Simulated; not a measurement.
# Ca4Cl4F4, PBE: a self-consistent calculation at fixed positions

Program: an electronic-structure code (development build), plane waves with its own PAW datasets. The cell is strained, with displaced atoms. It was generated, and needn't be a real material.

## Input

Lengths are in Å, energies in eV and positions fractional. Keys for the starting density, mixing and convergence are left out.

```yaml
crystal:
  lattice:
    - [7.865836, 0.077022, 0.053942]
    - [0.038511, 4.013728, 0.033291]
    - [3.980142, 0.0968, 6.731731]
  atoms:
    - { symbol: Ca, position: [0.988042, 0.269148, 0.207976] }
    - { symbol: Ca, position: [0.512659, 0.288925, 0.225964] }
    - { symbol: Ca, position: [0.494945, 0.713296, 0.781324] }
    - { symbol: Ca, position: [0.976872, 0.736648, 0.82567] }
    - { symbol: Cl, position: [0.284082, 0.255474, 0.6394] }
    - { symbol: Cl, position: [0.777653, 0.239799, 0.651653] }
    - { symbol: Cl, position: [0.190013, 0.743887, 0.374721] }
    - { symbol: Cl, position: [0.685446, 0.735418, 0.354962] }
    - { symbol: F, position: [0.378487, 0.245548, 0.98499] }
    - { symbol: F, position: [0.871332, 0.257089, 0.999117] }
    - { symbol: F, position: [0.109692, 0.772067, 0.030255] }
    - { symbol: F, position: [0.61417, 0.723965, 0.979744] }
kpoints:
  mp_grid: { grid: [3, 5, 3], shift: [0.0, 0.0, 0.0] }
magnetization:
  spin_polarized: false
scf:
  occupations: { method: fermi_dirac }
  lower_state_search: "off"
hamiltonian:
  pseudopotentials: { kind: paw }
  xc: pbe
basis:
  ecutwfc: 420
```

## Result

- Free energy: -14844.6682 eV per cell, -1237.0557 eV per atom (its zero depends on the PAW datasets)
- Energy extrapolated to zero smearing: -14844.6682 eV per cell
- Valence electrons: 96
- k-points at the start of the run: 23
- Spin: not polarised

Electrons near each atom are the smooth valence density's integral over a sphere (radii in Å: Ca 1.40, Cl 1.28, F 0.96). The spheres may overlap, only waves up to 11 Å⁻¹ are summed, and the values aren't ionic charges.

| Atom | Electrons |
|---|---|
| Ca 1 | 8.43 |
| Ca 2 | 8.37 |
| Ca 3 | 8.48 |
| Ca 4 | 8.43 |
| Cl 5 | 6.28 |
| Cl 6 | 6.28 |
| Cl 7 | 6.25 |
| Cl 8 | 6.30 |
| F 9 | 6.70 |
| F 10 | 6.75 |
| F 11 | 6.72 |
| F 12 | 6.72 |

Long-wave Fourier components of the smooth valence density, as its integral over the cell times exp(-iG·r), in electrons:

| h k l | d, Å | Re | Im |
|---|---|---|---|
| 1 0 1 | 6.824 | 2.53 | -0.48 |
| 1 0 0 | 6.743 | -0.63 | 2.51 |
| 0 0 1 | 6.704 | 20.2 | 0.12 |
| 0 1 0 | 4.013 | -5.41 | -0.11 |
| 2 0 1 | 3.932 | 7.85 | 0.90 |
| 1 0 2 | 3.909 | 1.21 | -4.72 |
| 1 0 -1 | 3.863 | 2.86 | 4.01 |
| 1 1 1 | 3.498 | 1.20 | -3.21 |
| 0 1 1 | 3.469 | -10.3 | 1.51 |
| 1 1 0 | 3.461 | 3.31 | -1.15 |
| 1 -1 0 | 3.436 | 2.51 | -1.81 |
| 1 -1 1 | 3.421 | -0.50 | 0.12 |
| 0 1 -1 | 3.418 | 8.45 | 0.23 |
| 2 0 2 | 3.412 | -10.1 | 3.17 |

This state isn't known to be the ground state.
